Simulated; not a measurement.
# Re4Cl12, a composed functional: a self-consistent calculation at fixed positions

Program: an electronic-structure code (development build), plane waves with its own PAW datasets. The cell is a known structure type with other elements put in, at an estimated volume. It was generated, and needn't be a real material.

## Input

Lengths are in Å, energies in eV and positions fractional. Keys for the starting density, mixing and convergence are left out.

```yaml
crystal:
  lattice:
    - [7.54896, 0.0, 0.0]
    - [0.0, 8.071176, 0.0]
    - [0.0, 0.0, 5.570082]
  atoms:
    - { symbol: Re, position: [0.3547, 0.25, 0.0349] }
    - { symbol: Re, position: [0.1453, 0.75, 0.5349] }
    - { symbol: Re, position: [0.8547, 0.25, 0.4651] }
    - { symbol: Re, position: [0.6453, 0.75, 0.9651] }
    - { symbol: Cl, position: [0.1652, 0.0577, 0.3528] }
    - { symbol: Cl, position: [0.3348, 0.9423, 0.8528] }
    - { symbol: Cl, position: [0.6652, 0.4423, 0.1472] }
    - { symbol: Cl, position: [0.8348, 0.5577, 0.6472] }
    - { symbol: Cl, position: [0.8348, 0.9423, 0.6472] }
    - { symbol: Cl, position: [0.6652, 0.0577, 0.1472] }
    - { symbol: Cl, position: [0.3348, 0.5577, 0.8528] }
    - { symbol: Cl, position: [0.1652, 0.4423, 0.3528] }
    - { symbol: Cl, position: [0.5361, 0.25, 0.6271] }
    - { symbol: Cl, position: [0.9639, 0.75, 0.1271] }
    - { symbol: Cl, position: [0.0361, 0.25, 0.8729] }
    - { symbol: Cl, position: [0.4639, 0.75, 0.3729] }
kpoints:
  mp_grid: { grid: [3, 3, 3], shift: [0.5, 0.0, 0.5] }
magnetization:
  spin_polarized: false
scf:
  occupations: { method: fermi_dirac }
  lower_state_search: "off"
hamiltonian:
  pseudopotentials: { kind: paw }
  xc:
    exchange: { pbe: { weight: 1.0, kappa: 0.843, mu: 0.1983 } }
    correlation: pbesol
basis:
  ecutwfc: 420
```

## Result

- Free energy: -56340.5424 eV per cell, -3521.2839 eV per atom (its zero depends on the PAW datasets)
- Energy extrapolated to zero smearing: -56340.2156 eV per cell
- Valence electrons: 144
- k-points at the start of the run: 8
- Spin: not polarised

Electrons near each atom are the smooth valence density's integral over a sphere (radii in Å: Re 1.40, Cl 1.28). The spheres may overlap, only waves up to 11 Å⁻¹ are summed, and the values aren't ionic charges.

| Atom | Electrons |
|---|---|
| Re 1 | 13.02 |
| Re 2 | 13.02 |
| Re 3 | 13.02 |
| Re 4 | 13.02 |
| Cl 5 | 6.13 |
| Cl 6 | 6.13 |
| Cl 7 | 6.13 |
| Cl 8 | 6.13 |
| Cl 9 | 6.13 |
| Cl 10 | 6.13 |
| Cl 11 | 6.13 |
| Cl 12 | 6.13 |
| Cl 13 | 6.16 |
| Cl 14 | 6.16 |
| Cl 15 | 6.16 |
| Cl 16 | 6.16 |

Long-wave Fourier components of the smooth valence density, as its integral over the cell times exp(-iG·r), in electrons:

| h k l | d, Å | Re | Im |
|---|---|---|---|
| 0 1 1 | 4.584 | -6.36 | 0.00 |
| 0 1 -1 | 4.584 | 6.36 | 0.00 |
| 1 0 1 | 4.482 | -24.6 | 0.00 |
| 1 0 -1 | 4.482 | -24.6 | 0.00 |
| 0 2 0 | 4.036 | -31.9 | 0.00 |
| 1 1 1 | 3.918 | -27.3 | 0.00 |
| 1 1 -1 | 3.918 | -27.3 | 0.00 |
| 1 -1 1 | 3.918 | 27.3 | 0.00 |
| 1 -1 -1 | 3.918 | 27.3 | 0.00 |
| 2 0 0 | 3.775 | -11.1 | 0.00 |
| 2 1 0 | 3.419 | 18.2 | 0.00 |
| 2 -1 0 | 3.419 | -18.2 | 0.00 |
| 2 0 1 | 3.125 | -8.66 | 0.00 |
| 2 0 -1 | 3.125 | 8.66 | 0.00 |

This state isn't known to be the ground state.
